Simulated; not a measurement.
# Lu2Co2AlC, a composed functional: a self-consistent calculation at fixed positions

Program: an electronic-structure code (development build), plane waves with its own PAW datasets. The cell is a known structure type with other elements put in, then strained and with its atoms displaced. It was generated, and needn't be a real material.

## Input

Lengths are in Å, energies in eV and positions fractional. Keys for the starting density, mixing and convergence are left out.

```yaml
crystal:
  lattice:
    - [-2.013622, 2.935398, 4.354761]
    - [4.031178, -0.004174, 0.004618]
    - [2.007521, 2.940279, -4.360852]
  atoms:
    - { symbol: Lu, position: [0.178019, 0.684963, 0.803122] }
    - { symbol: Lu, position: [0.804473, 0.300542, 0.186208] }
    - { symbol: Co, position: [0.331834, 0.009326, 0.293961] }
    - { symbol: Co, position: [0.704032, 0.962128, 0.737212] }
    - { symbol: Al, position: [0.476912, 0.524411, 0.503494] }
    - { symbol: C, position: [0.005018, 0.99818, 0.993573] }
kpoints:
  mp_grid: { grid: [4, 5, 4], shift: [0.0, 0.5, 0.5] }
magnetization:
  spin_polarized: false
scf:
  occupations: { method: fermi_dirac }
  lower_state_search: "off"
hamiltonian:
  pseudopotentials: { kind: paw }
  xc: { exchange: { rpw86: 0.49, pbe: 0.51 }, correlation: pbe }
basis:
  ecutwfc: 420
```

## Result

- Free energy: -40608.8424 eV per cell, -6768.1404 eV per atom (its zero depends on the PAW datasets)
- Energy extrapolated to zero smearing: -40608.7663 eV per cell
- Valence electrons: 91
- k-points at the start of the run: 40
- Spin: not polarised

Electrons near each atom are the smooth valence density's integral over a sphere (radii in Å: Lu 1.40, Co 1.39, Al 1.40, C 1.06). The spheres may overlap, only waves up to 11 Å⁻¹ are summed, and the values aren't ionic charges.

| Atom | Electrons |
|---|---|
| Lu 1 | 22.81 |
| Lu 2 | 22.82 |
| Co 3 | 17.27 |
| Co 4 | 17.54 |
| Al 5 | 2.58 |
| C 6 | 4.11 |

Long-wave Fourier components of the smooth valence density, as its integral over the cell times exp(-iG·r), in electrons:

| h k l | d, Å | Re | Im |
|---|---|---|---|
| 0 0 1 | 4.877 | 11.5 | 1.20 |
| 1 0 0 | 4.868 | 6.17 | 1.87 |
| 1 0 -1 | 4.360 | 3.79 | -1.04 |
| 0 1 0 | 3.662 | 15.6 | 2.07 |
| 1 -1 -1 | 3.656 | 14.5 | -3.15 |
| 1 -1 0 | 3.327 | -39.5 | 1.17 |
| 0 1 1 | 3.321 | -41.3 | -2.81 |
| 1 0 1 | 2.938 | 16.1 | 7.53 |
| 0 1 -1 | 2.649 | 25.3 | 0.06 |
| 1 1 0 | 2.643 | 12.9 | 2.47 |
| 2 -1 -1 | 2.641 | 13.8 | 2.90 |
| 1 -1 -2 | 2.641 | 22.6 | -1.42 |
| 1 0 -2 | 2.607 | -25.6 | 0.17 |
| 2 0 -1 | 2.603 | -40.3 | -0.72 |

This state isn't known to be the ground state.
